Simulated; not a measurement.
# Zn4S4Br4, a composed functional: a self-consistent calculation at fixed positions

Program: an electronic-structure code (development build), plane waves with its own PAW datasets. The cell is a known structure type with other elements put in, at an estimated volume. It was generated, and needn't be a real material.

## Input

Lengths are in Å, energies in eV and positions fractional. Keys for the starting density, mixing and convergence are left out.

```yaml
crystal:
  lattice:
    - [7.40391, 0.0, 0.0]
    - [0.0, 8.954854, 0.0]
    - [0.0, 0.0, 3.701955]
  atoms:
    - { symbol: Zn, position: [0.138, 0.135, 0.25] }
    - { symbol: Zn, position: [0.862, 0.865, 0.75] }
    - { symbol: Zn, position: [0.638, 0.365, 0.25] }
    - { symbol: Zn, position: [0.362, 0.635, 0.75] }
    - { symbol: S, position: [0.8, 0.04, 0.25] }
    - { symbol: S, position: [0.2, 0.96, 0.75] }
    - { symbol: S, position: [0.3, 0.46, 0.25] }
    - { symbol: S, position: [0.7, 0.54, 0.75] }
    - { symbol: Br, position: [0.48, 0.82, 0.25] }
    - { symbol: Br, position: [0.52, 0.18, 0.75] }
    - { symbol: Br, position: [0.98, 0.68, 0.25] }
    - { symbol: Br, position: [0.02, 0.32, 0.75] }
kpoints:
  mp_grid: { grid: [3, 2, 5], shift: [0.5, 0.0, 0.5] }
magnetization:
  spin_polarized: false
scf:
  occupations: { method: fermi_dirac }
  lower_state_search: "off"
hamiltonian:
  pseudopotentials: { kind: paw }
  xc:
    exchange: { pbe: { weight: 1.0, kappa: 0.782, mu: 0.1381 } }
    correlation: pbesol
basis:
  ecutwfc: 420
```

## Result

- Free energy: -27682.6806 eV per cell, -2306.8901 eV per atom (its zero depends on the PAW datasets)
- Energy extrapolated to zero smearing: -27682.4766 eV per cell
- Valence electrons: 100
- k-points at the start of the run: 12
- Spin: not polarised

Electrons near each atom are the smooth valence density's integral over a sphere (radii in Å: Zn 1.40, S 1.32, Br 1.40). The spheres may overlap, only waves up to 11 Å⁻¹ are summed, and the values aren't ionic charges.

| Atom | Electrons |
|---|---|
| Zn 1 | 11.09 |
| Zn 2 | 11.09 |
| Zn 3 | 11.09 |
| Zn 4 | 11.09 |
| S 5 | 5.13 |
| S 6 | 5.13 |
| S 7 | 5.13 |
| S 8 | 5.13 |
| Br 9 | 6.02 |
| Br 10 | 6.02 |
| Br 11 | 6.02 |
| Br 12 | 6.02 |

Long-wave Fourier components of the smooth valence density, as its integral over the cell times exp(-iG·r), in electrons:

| h k l | d, Å | Re | Im |
|---|---|---|---|
| 1 1 0 | 5.706 | 14.7 | 0.00 |
| 1 -1 0 | 5.706 | 14.7 | 0.00 |
| 0 2 0 | 4.477 | -2.28 | 0.00 |
| 1 2 0 | 3.831 | -20.2 | 0.00 |
| 1 -2 0 | 3.831 | 20.2 | 0.00 |
| 2 0 0 | 3.702 | -2.06 | 0.00 |
| 0 1 1 | 3.421 | -17.0 | 0.00 |
| 0 1 -1 | 3.421 | 17.0 | 0.00 |
| 2 1 0 | 3.421 | -27.7 | 0.00 |
| 2 -1 0 | 3.421 | 27.7 | 0.00 |
| 1 1 1 | 3.106 | -7.81 | 0.00 |
| 1 1 -1 | 3.106 | 7.81 | 0.00 |
| 1 -1 1 | 3.106 | -7.81 | 0.00 |
| 1 -1 -1 | 3.106 | 7.81 | 0.00 |

This state isn't known to be the ground state.
